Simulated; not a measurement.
# Lu2Cl2O4H4, a composed functional: a self-consistent calculation at fixed positions

Program: an electronic-structure code (development build), plane waves with its own PAW datasets. The cell is strained, with displaced atoms. It was generated, and needn't be a real material.

## Input

Lengths are in Å, energies in eV and positions fractional. Keys for the starting density, mixing and convergence are left out.

```yaml
crystal:
  lattice:
    - [6.228861, 0.051327, 0.010538]
    - [0.029161, 3.539332, 0.005003]
    - [-1.687823, -0.004981, 6.286928]
  atoms:
    - { symbol: Lu, position: [0.286365, 0.229941, 0.114712] }
    - { symbol: Lu, position: [0.71306, 0.775104, 0.891245] }
    - { symbol: Cl, position: [0.228578, 0.74673, 0.413123] }
    - { symbol: Cl, position: [0.772617, 0.250427, 0.575298] }
    - { symbol: O, position: [0.103463, 0.758118, 0.903367] }
    - { symbol: O, position: [0.89655, 0.246629, 0.101079] }
    - { symbol: H, position: [0.122965, 0.760602, 0.760002] }
    - { symbol: H, position: [0.870563, 0.258358, 0.230325] }
    - { symbol: O, position: [0.533358, 0.734862, 0.149555] }
    - { symbol: O, position: [0.464872, 0.268393, 0.851308] }
    - { symbol: H, position: [0.64118, 0.767893, 0.306459] }
    - { symbol: H, position: [0.358109, 0.246623, 0.704229] }
kpoints:
  mp_grid: { grid: [3, 5, 3], shift: [0.0, 0.5, 0.0] }
magnetization:
  spin_polarized: false
scf:
  occupations: { method: methfessel_paxton, width: 0.0217 }
  lower_state_search: "off"
hamiltonian:
  pseudopotentials: { kind: paw }
  xc: { exchange: pbe, correlation: pbe }
basis:
  ecutwfc: 420
```

## Result

- Free energy: -33971.0311 eV per cell, -2830.9193 eV per atom (its zero depends on the PAW datasets)
- Energy extrapolated to zero smearing: -33971.0311 eV per cell
- Valence electrons: 92
- k-points at the start of the run: 23
- Spin: not polarised

Electrons near each atom are the smooth valence density's integral over a sphere (radii in Å: Lu 1.40, Cl 1.28, O 0.95, H 0.66). The spheres may overlap, only waves up to 11 Å⁻¹ are summed, and the values aren't ionic charges.

| Atom | Electrons |
|---|---|
| Lu 1 | 22.92 |
| Lu 2 | 22.90 |
| Cl 3 | 6.28 |
| Cl 4 | 6.26 |
| O 5 | 5.88 |
| O 6 | 5.96 |
| H 7 | 1.04 |
| H 8 | 1.26 |
| O 9 | 5.83 |
| O 10 | 5.87 |
| H 11 | 0.81 |
| H 12 | 0.93 |

Long-wave Fourier components of the smooth valence density, as its integral over the cell times exp(-iG·r), in electrons:

| h k l | d, Å | Re | Im |
|---|---|---|---|
| 0 0 1 | 6.290 | 39.3 | -1.16 |
| 1 0 0 | 6.018 | -10.4 | -0.07 |
| 1 0 -1 | 5.046 | 16.6 | 0.18 |
| 1 0 1 | 3.878 | -28.7 | 0.19 |
| 0 1 0 | 3.539 | 4.59 | -0.11 |
| 0 0 2 | 3.145 | 8.19 | -0.01 |
| 1 0 -2 | 3.139 | 24.5 | 1.78 |
| 0 1 1 | 3.088 | -13.2 | 0.81 |
| 0 1 -1 | 3.081 | 20.2 | 0.13 |
| 1 1 0 | 3.073 | -22.7 | 0.45 |
| 2 0 -1 | 3.036 | -21.8 | -0.96 |
| 1 -1 0 | 3.029 | 22.7 | 0.61 |
| 2 0 0 | 3.009 | -27.2 | 0.06 |
| 1 1 -1 | 2.913 | -17.2 | -0.01 |

This state isn't known to be the ground state.
